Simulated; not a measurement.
# IrMn3N, r2SCAN0: a self-consistent calculation at fixed positions

Program: an electronic-structure code (development build), plane waves with its own PAW datasets. The cell is strained, with displaced atoms. It was generated, and needn't be a real material.

## Input

Lengths are in Å, energies in eV and positions fractional. Keys for the starting density, mixing and convergence are left out.

```yaml
crystal:
  lattice:
    - [3.830393, -0.001289, -0.012677]
    - [-0.001289, 3.838208, 0.017233]
    - [-0.012677, 0.017233, 3.857419]
  atoms:
    - { symbol: Ir, position: [0.011141, 0.011758, 0.978638], spin: -1.0 }
    - { symbol: Mn, position: [0.995677, 0.515826, 0.495241], spin: -4.5 }
    - { symbol: Mn, position: [0.512077, 0.034709, 0.482429], spin: -4.5 }
    - { symbol: Mn, position: [0.506411, 0.510336, 0.005811], spin: 4.5 }
    - { symbol: "N", position: [0.446042, 0.544097, 0.50776], spin: 0.0 }
kpoints:
  mp_grid: { grid: [3, 3, 3], shift: [0, 0, 0] }
magnetization:
  spin_polarized: true
scf:
  occupations: { method: fermi_dirac }
hamiltonian:
  pseudopotentials: { kind: paw }
  xc: r2scan0
basis:
  ecutwfc: 500
```

## Result

The hybrid ran on the mesh above. Its free energy and density were then corrected to a 5×5×5 mesh, by adding the change that an r2SCAN run showed between the two meshes.

- Free energy: -24038.0532 eV per cell, -4807.6106 eV per atom (its zero depends on the PAW datasets)
- Valence electrons: 67
- k-points at the start of the run: 14
- Spin: collinear
- Total spin moment of the cell: about -4.0 μB

Electrons near each atom are the smooth valence density's integral over a sphere (radii in Å: Ir 1.40, Mn 1.40, N 1.02). The spheres may overlap, only waves up to 11 Å⁻¹ are summed, and the values aren't ionic charges. The spin moments are the program's own, from other spheres that don't overlap.

| Atom | Electrons | Spin moment, μB |
|---|---|---|
| Ir 1 | 16.23 | -0.20 |
| Mn 2 | 15.31 | -3.09 |
| Mn 3 | 15.06 | -3.40 |
| Mn 4 | 15.03 | 3.37 |
| N 5 | 5.42 | 0.03 |

Long-wave Fourier components of the smooth valence density, as its integral over the cell times exp(-iG·r), in electrons:

| h k l | d, Å | Re | Im |
|---|---|---|---|
| 0 0 1 | 3.857 | -3.50 | -0.25 |
| 0 1 0 | 3.838 | -3.49 | -0.46 |
| 1 0 0 | 3.830 | -3.16 | -0.48 |
| 0 1 1 | 2.733 | 2.33 | 0.87 |
| 1 0 -1 | 2.727 | 1.82 | -2.33 |
| 1 -1 0 | 2.712 | 2.00 | -0.45 |
| 1 1 0 | 2.710 | 2.75 | 1.42 |
| 1 0 1 | 2.709 | 2.25 | 2.05 |
| 0 1 -1 | 2.709 | 2.54 | -0.42 |
| 1 -1 -1 | 2.230 | 29.6 | -0.88 |
| 1 1 1 | 2.219 | 28.9 | -3.15 |
| 1 1 -1 | 2.216 | 28.1 | -6.80 |
| 1 -1 1 | 2.207 | 28.9 | 2.82 |
| 0 0 2 | 1.929 | 28.5 | 2.67 |

This state isn't known to be the ground state.
